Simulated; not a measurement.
# CsF6Cr, PBE with spin-orbit coupling: a self-consistent calculation at fixed positions

Program: an electronic-structure code (development build), plane waves with its own PAW datasets. The cell is a known structure type with other elements put in, at an estimated volume. It was generated, and needn't be a real material.

## Input

Lengths are in Å, energies in eV and positions fractional. Keys for the starting density, mixing and convergence are left out.

```yaml
crystal:
  lattice:
    - [3.91059866, 2.25778638, 2.7051739]
    - [-3.91059866, 2.25778638, 2.7051739]
    - [0.0, -4.51557376, 2.7051739]
  atoms:
    - { symbol: Cs, position: [0.0, 0.0, 0.0] }
    - { symbol: F, position: [0.208, 0.5809, 0.3068] }
    - { symbol: F, position: [0.3068, 0.208, 0.5809] }
    - { symbol: F, position: [0.5809, 0.3068, 0.208] }
    - { symbol: F, position: [0.792, 0.4191, 0.6932] }
    - { symbol: F, position: [0.6932, 0.792, 0.4191] }
    - { symbol: F, position: [0.4191, 0.6932, 0.792] }
    - { symbol: Cr, position: [0.5, 0.5, 0.5], spin: 3, spin_axis: [0.0, -0.85784, 0.51391] }
kpoints:
  mp_grid: { grid: [4, 4, 4], shift: [0.5, 0.5, 0.5] }
magnetization:
  noncollinear: true
  spin_orbit: true
scf:
  occupations: { method: gaussian, width: 0.0147 }
hamiltonian:
  pseudopotentials: { kind: paw_fr }
  xc: pbe
basis:
  ecutwfc: 420
```

## Result

- Free energy: -13906.2060 eV per cell, -1738.2758 eV per atom (its zero depends on the PAW datasets)
- Energy extrapolated to zero smearing: -13906.2060 eV per cell
- Valence electrons: 65
- k-points at the start of the run: 32
- Spin: spinor wavefunctions
- Total spin moment of the cell: about (0.0, 0.0, 1.0) μB

Electrons near each atom are the smooth valence density's integral over a sphere (radii in Å: Cs 1.40, F 0.96, Cr 1.40). The spheres may overlap, only waves up to 11 Å⁻¹ are summed, and the values aren't ionic charges. The spin moments are the program's own, under a smooth weight round each atom that overlaps its neighbours', so an atom can show some of a neighbour's spin and they needn't add up to the total.

| Atom | Electrons | Spin moment (x, y, z), μB |
|---|---|---|
| Cs 1 | 6.68 | 0.00, 0.00, 0.00 |
| F 2 | 6.63 | 0.00, 0.00, 0.05 |
| F 3 | 6.63 | 0.00, 0.00, 0.05 |
| F 4 | 6.63 | 0.00, 0.00, 0.05 |
| F 5 | 6.63 | 0.00, 0.00, 0.05 |
| F 6 | 6.63 | 0.00, 0.00, 0.05 |
| F 7 | 6.63 | 0.00, 0.00, 0.05 |
| Cr 8 | 14.64 | 0.00, -0.04, 1.00 |

Long-wave Fourier components of the smooth valence density, as the integral over the cell of the density times exp(-iG·r), in electrons:

| h k l | d, Å | Re | Im |
|---|---|---|---|
| 0 0 1 | 5.200 | -18.1 | 0.00 |
| 1 0 0 | 5.200 | -18.1 | 0.00 |
| 0 1 0 | 5.200 | -18.1 | 0.00 |
| 0 1 -1 | 3.911 | 14.5 | 0.00 |
| 1 0 -1 | 3.911 | 14.5 | 0.00 |
| 1 -1 0 | 3.911 | 14.5 | 0.00 |
| 1 1 0 | 3.481 | 13.8 | 0.00 |
| 0 1 1 | 3.481 | 13.8 | 0.00 |
| 1 0 1 | 3.481 | 13.8 | 0.00 |
| 1 1 -1 | 3.126 | -11.6 | 0.00 |
| 1 -1 1 | 3.126 | -11.6 | 0.00 |
| 1 -1 -1 | 3.126 | -11.6 | 0.00 |
| 1 1 1 | 2.705 | 19.2 | 0.00 |
| 0 0 2 | 2.600 | -0.56 | 0.00 |

This state isn't known to be the ground state.
